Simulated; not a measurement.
# Ga3, r2SCAN: a self-consistent calculation at fixed positions

Program: an electronic-structure code (development build), plane waves with its own PAW datasets. The cell is a crystal's, with a point defect. It was generated, and needn't be a real material.

## Input

Lengths are in Å, energies in eV and positions fractional. Keys for the starting density, mixing and convergence are left out.

```yaml
crystal:
  lattice:
    - [2.249239, 3.823871, -0.031757]
    - [2.241482, -3.819291, 0.023887]
    - [0.007872, 0.032859, -4.529065]
  atoms:
    - { symbol: Ga, position: [0.364114, 0.647677, 0.422076] }
    - { symbol: Ga, position: [0.827927, 0.103129, 0.072141] }
    - { symbol: Ga, position: [0.667403, 0.365643, 0.553613] }
kpoints:
  mp_grid: { grid: [5, 5, 4], shift: [0.5, 0.0, 0.5] }
magnetization:
  spin_polarized: false
scf:
  occupations: { method: fermi_dirac }
  lower_state_search: "off"
hamiltonian:
  pseudopotentials: { kind: paw }
  xc: r2scan
basis:
  ecutwfc: 500
```

## Result

- Free energy: -11369.6432 eV per cell, -3789.8811 eV per atom (its zero depends on the PAW datasets)
- Energy extrapolated to zero smearing: -11369.6171 eV per cell
- Valence electrons: 39
- k-points at the start of the run: 50
- Spin: not polarised

Electrons near each atom are the smooth valence density's integral over a sphere (radii in Å: Ga 1.40). The spheres may overlap, only waves up to 11 Å⁻¹ are summed, and the values aren't ionic charges.

| Atom | Electrons |
|---|---|
| Ga 1 | 11.96 |
| Ga 2 | 11.72 |
| Ga 3 | 11.90 |

Long-wave Fourier components of the smooth valence density, as its integral over the cell times exp(-iG·r), in electrons:

| h k l | d, Å | Re | Im |
|---|---|---|---|
| 0 0 1 | 4.529 | -10.1 | -6.23 |
| 1 0 0 | 3.875 | -7.01 | 10.2 |
| 0 1 0 | 3.868 | -4.81 | -5.61 |
| 1 -1 0 | 3.821 | -6.98 | 10.4 |
| 1 0 1 | 2.959 | 10.9 | 5.20 |
| 0 1 -1 | 2.948 | 13.5 | -2.29 |
| 1 -1 1 | 2.942 | 13.8 | 8.77 |
| 0 1 1 | 2.935 | 20.0 | -7.38 |
| 1 0 -1 | 2.929 | 15.4 | 6.19 |
| 1 -1 -1 | 2.900 | -7.68 | 7.58 |
| 0 0 2 | 2.264 | 14.9 | -4.31 |
| 1 1 0 | 2.245 | 21.7 | 1.05 |
| 2 -1 0 | 2.218 | 6.58 | 0.25 |
| 1 -2 0 | 2.214 | 8.09 | 4.98 |

This state isn't known to be the ground state.
